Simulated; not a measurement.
# Sb4, a composed functional: a self-consistent calculation at fixed positions

Program: an electronic-structure code (development build), plane waves with its own PAW datasets. The cell is a known structure type with other elements put in, then strained and with its atoms displaced. It was generated, and needn't be a real material.

## Input

Lengths are in Å, energies in eV and positions fractional. Keys for the starting density, mixing and convergence are left out.

```yaml
crystal:
  lattice:
    - [2.472247, 4.340878, -0.104462]
    - [2.509137, -4.362673, 0.101277]
    - [0.003181, 0.121393, -5.224624]
  atoms:
    - { symbol: Sb, position: [0.171461, 0.854627, 0.938015] }
    - { symbol: Sb, position: [0.359417, 0.657996, 0.384714] }
    - { symbol: Sb, position: [0.85822, 0.1542, 0.077732] }
    - { symbol: Sb, position: [0.683073, 0.373332, 0.601256] }
kpoints:
  mp_grid: { grid: [4, 4, 4], shift: [0.5, 0.5, 0.5] }
magnetization:
  spin_polarized: false
scf:
  occupations: { method: methfessel_paxton, width: 0.2464 }
  lower_state_search: "off"
hamiltonian:
  pseudopotentials: { kind: paw }
  xc: { exchange: slater, correlation: lda }
basis:
  ecutwfc: 420
```

## Result

- Free energy: -25341.5645 eV per cell, -6335.3911 eV per atom (its zero depends on the PAW datasets)
- Energy extrapolated to zero smearing: -25341.5683 eV per cell
- Valence electrons: 60
- k-points at the start of the run: 32
- Spin: not polarised

Electrons near each atom are the smooth valence density's integral over a sphere (radii in Å: Sb 1.40). The spheres may overlap, only waves up to 11 Å⁻¹ are summed, and the values aren't ionic charges.

| Atom | Electrons |
|---|---|
| Sb 1 | 13.16 |
| Sb 2 | 13.12 |
| Sb 3 | 13.17 |
| Sb 4 | 13.08 |

Long-wave Fourier components of the smooth valence density, as its integral over the cell times exp(-iG·r), in electrons:

| h k l | d, Å | Re | Im |
|---|---|---|---|
| 0 0 1 | 5.220 | 3.11 | -1.93 |
| 1 -1 0 | 4.348 | -15.3 | 0.78 |
| 0 1 0 | 4.339 | -0.77 | 1.02 |
| 1 0 0 | 4.306 | 0.68 | 0.41 |
| 1 -1 1 | 3.421 | 18.4 | -0.04 |
| 0 1 -1 | 3.373 | 16.9 | 0.37 |
| 1 0 1 | 3.363 | 13.9 | -2.13 |
| 0 1 1 | 3.301 | 22.2 | -1.29 |
| 1 0 -1 | 3.283 | 20.4 | -3.29 |
| 1 -1 -1 | 3.267 | -19.8 | 0.72 |
| 0 0 2 | 2.610 | 13.1 | -0.70 |
| 1 -2 0 | 2.515 | -0.32 | 1.45 |
| 2 -1 0 | 2.496 | 0.01 | -0.15 |
| 1 1 0 | 2.491 | 29.3 | -5.21 |

This state isn't known to be the ground state.
